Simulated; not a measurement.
# ZnAgF3, a composed functional: a self-consistent calculation at fixed positions

Program: an electronic-structure code (development build), plane waves with its own PAW datasets. The cell is a slab in vacuum. It was generated, and needn't be a real material.

## Input

Lengths are in Å, energies in eV and positions fractional. Keys for the starting density, mixing and convergence are left out.

```yaml
crystal:
  lattice:
    - [3.907367, 0.0, 0.0]
    - [0.072862, 5.531735, 0.0]
    - [0.0, 0.0, 18.45025999]
  atoms:
    - { symbol: Zn, position: [0.503557, 0.38443, 0.46069812] }
    - { symbol: Ag, position: [0.007128, 0.868661, 0.46313704] }
    - { symbol: F, position: [0.496536, 0.131203, 0.53930189] }
    - { symbol: F, position: [0.997751, 0.384207, 0.46274813] }
    - { symbol: F, position: [0.489766, 0.633049, 0.5382838] }
kpoints:
  mp_grid: { grid: [5, 3, 1], shift: [0.5, 0.0, 0.0] }
magnetization:
  spin_polarized: false
scf:
  occupations: { method: methfessel_paxton, width: 0.1817 }
  lower_state_search: "off"
hamiltonian:
  pseudopotentials: { kind: paw }
  xc: { exchange: r2scan, correlation: pbe }
efield:
  axis: 3
  dipole_correction: true
  amplitude: 0.071
basis:
  ecutwfc: 500
```

## Result

- Free energy: -13354.9767 eV per cell, -2670.9953 eV per atom (its zero depends on the PAW datasets)
- Energy extrapolated to zero smearing: -13354.9769 eV per cell
- Valence electrons: 52
- k-points at the start of the run: 8
- Spin: not polarised

Electrons near each atom are the smooth valence density's integral over a sphere (radii in Å: Zn 1.40, Ag 1.40, F 0.96). The spheres may overlap, only waves up to 11 Å⁻¹ are summed, and the values aren't ionic charges.

| Atom | Electrons |
|---|---|
| Zn 1 | 11.46 |
| Ag 2 | 17.65 |
| F 3 | 6.63 |
| F 4 | 6.73 |
| F 5 | 6.64 |

Long-wave Fourier components of the smooth valence density, as its integral over the cell times exp(-iG·r), in electrons:

| h k l | d, Å | Re | Im |
|---|---|---|---|
| 0 0 1 | 18.450 | -50.0 | -5.21 |
| 0 0 2 | 9.225 | 44.4 | 9.79 |
| 0 0 3 | 6.150 | -36.0 | -13.3 |
| 0 1 0 | 5.532 | -1.41 | 0.91 |
| 0 1 1 | 5.299 | 1.49 | -0.39 |
| 0 1 -1 | 5.299 | 1.25 | -1.38 |
| 0 1 2 | 4.744 | -1.42 | -0.14 |
| 0 1 -2 | 4.744 | -1.03 | 1.77 |
| 0 0 4 | 4.613 | 25.9 | 15.4 |
| 0 1 3 | 4.113 | 1.20 | 0.63 |
| 0 1 -3 | 4.113 | 0.79 | -2.09 |
| 1 0 0 | 3.907 | -0.82 | -0.90 |
| 1 0 1 | 3.822 | 0.83 | -4.63 |
| 1 0 -1 | 3.822 | 0.74 | 6.35 |

This state isn't known to be the ground state.
